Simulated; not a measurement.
# RhTm, a composed functional: a self-consistent calculation at fixed positions

Program: an electronic-structure code (development build), plane waves with its own PAW datasets. The cell is strained, with displaced atoms. It was generated, and needn't be a real material.

## Input

Lengths are in Å, energies in eV and positions fractional. Keys for the starting density, mixing and convergence are left out.

```yaml
crystal:
  lattice:
    - [3.309713, 0.011513, -0.0024]
    - [0.011513, 3.309603, -0.011222]
    - [-0.0024, -0.011222, 3.28334]
  atoms:
    - { symbol: Rh, position: [0.017388, 0.022041, 0.031812] }
    - { symbol: Tm, position: [0.481967, 0.497141, 0.47471] }
kpoints:
  mp_grid: { grid: [5, 5, 6], shift: [0.5, 0.0, 0.5] }
magnetization:
  spin_polarized: false
scf:
  occupations: { method: cold, width: 0.0499 }
hamiltonian:
  pseudopotentials: { kind: paw }
  xc: { exchange: r2scan, correlation: pbe }
basis:
  ecutwfc: 500
```

## Result

- Free energy: -19335.3839 eV per cell, -9667.6920 eV per atom (its zero depends on the PAW datasets)
- Energy extrapolated to zero smearing: -19335.3868 eV per cell
- Valence electrons: 40
- k-points at the start of the run: 75
- Spin: not polarised

Electrons near each atom are the smooth valence density's integral over a sphere (radii in Å: Rh 1.40, Tm 1.40). The spheres may overlap, only waves up to 11 Å⁻¹ are summed, and the values aren't ionic charges.

| Atom | Electrons |
|---|---|
| Rh 1 | 16.39 |
| Tm 2 | 21.13 |

Long-wave Fourier components of the smooth valence density, as its integral over the cell times exp(-iG·r), in electrons:

| h k l | d, Å | Re | Im |
|---|---|---|---|
| 1 0 0 | 3.310 | -4.93 | -3.17 |
| 0 1 0 | 3.309 | -5.11 | -1.92 |
| 0 0 1 | 3.283 | -5.03 | -4.95 |
| 1 1 0 | 2.348 | 21.3 | -0.32 |
| 0 1 -1 | 2.339 | 21.4 | -1.35 |
| 1 0 -1 | 2.333 | 21.5 | 0.15 |
| 1 -1 0 | 2.332 | 21.5 | 1.50 |
| 1 0 1 | 2.329 | 20.6 | 1.03 |
| 0 1 1 | 2.323 | 20.8 | -0.42 |
| 1 1 -1 | 1.915 | -4.94 | 0.01 |
| 1 1 1 | 1.905 | -5.08 | -5.81 |
| 1 -1 1 | 1.905 | -4.66 | -3.82 |
| 1 -1 -1 | 1.898 | -5.05 | 2.08 |
| 2 0 0 | 1.655 | 13.7 | 1.06 |

This state isn't known to be the ground state.
